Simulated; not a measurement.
# S2Na4, revPBE0: a self-consistent calculation at fixed positions

Program: an electronic-structure code (development build), plane waves with its own PAW datasets. The cell is strained, with displaced atoms. It was generated, and needn't be a real material.

## Input

Lengths are in Å, energies in eV and positions fractional. Keys for the starting density, mixing and convergence are left out.

```yaml
crystal:
  lattice:
    - [-3.204017, -0.020689, 3.208785]
    - [3.230292, 0.020253, 3.235061]
    - [0.040943, 6.467673, -0.000436]
  atoms:
    - { symbol: S, position: [0.034982, 0.960495, 0.987975] }
    - { symbol: S, position: [0.518675, 0.50078, 0.495381] }
    - { symbol: Na, position: [0.035824, 0.479723, 0.221296] }
    - { symbol: Na, position: [0.530619, 0.984915, 0.753023] }
    - { symbol: Na, position: [0.029621, 0.501348, 0.732767] }
    - { symbol: Na, position: [0.456434, 0.973974, 0.285731] }
kpoints:
  mp_grid: { grid: [2, 2, 2], shift: [0, 0, 0] }
magnetization:
  spin_polarized: false
scf:
  occupations: { method: cold, width: 0.0778 }
hamiltonian:
  pseudopotentials: { kind: paw }
  xc: revpbe0
basis:
  ecutwfc: 420
```

## Result

The hybrid ran on the mesh above. Its free energy and density were then corrected to a 4×4×3 mesh, by adding the change that a revPBE run showed between the two meshes.

- Free energy: -7768.5576 eV per cell, -1294.7596 eV per atom (its zero depends on the PAW datasets)
- Valence electrons: 48
- k-points at the start of the run: 8
- Spin: not polarised

Electrons near each atom are the smooth valence density's integral over a sphere (radii in Å: S 1.32, Na 1.40). The spheres may overlap, only waves up to 11 Å⁻¹ are summed, and the values aren't ionic charges.

| Atom | Electrons |
|---|---|
| S 1 | 5.38 |
| S 2 | 5.39 |
| Na 3 | 8.33 |
| Na 4 | 8.34 |
| Na 5 | 8.35 |
| Na 6 | 8.37 |

Long-wave Fourier components of the smooth valence density, as its integral over the cell times exp(-iG·r), in electrons:

| h k l | d, Å | Re | Im |
|---|---|---|---|
| 0 0 1 | 6.467 | -1.07 | 0.55 |
| 0 1 0 | 4.572 | -0.22 | 2.22 |
| 1 0 0 | 4.534 | 0.01 | -4.17 |
| 0 1 1 | 3.749 | 4.97 | 1.00 |
| 1 0 -1 | 3.729 | 12.8 | -1.16 |
| 0 1 -1 | 3.718 | 6.03 | -0.01 |
| 1 0 1 | 3.697 | 5.81 | -0.73 |
| 0 0 2 | 3.234 | -20.1 | -0.02 |
| 1 1 0 | 3.222 | -20.5 | -0.52 |
| 1 -1 0 | 3.217 | -20.8 | 3.05 |
| 1 -1 -1 | 2.895 | 2.08 | -0.19 |
| 1 1 -1 | 2.884 | 4.73 | 1.56 |
| 1 1 1 | 2.884 | -3.26 | 0.36 |
| 1 -1 1 | 2.866 | -0.74 | -0.59 |

This state isn't known to be the ground state.
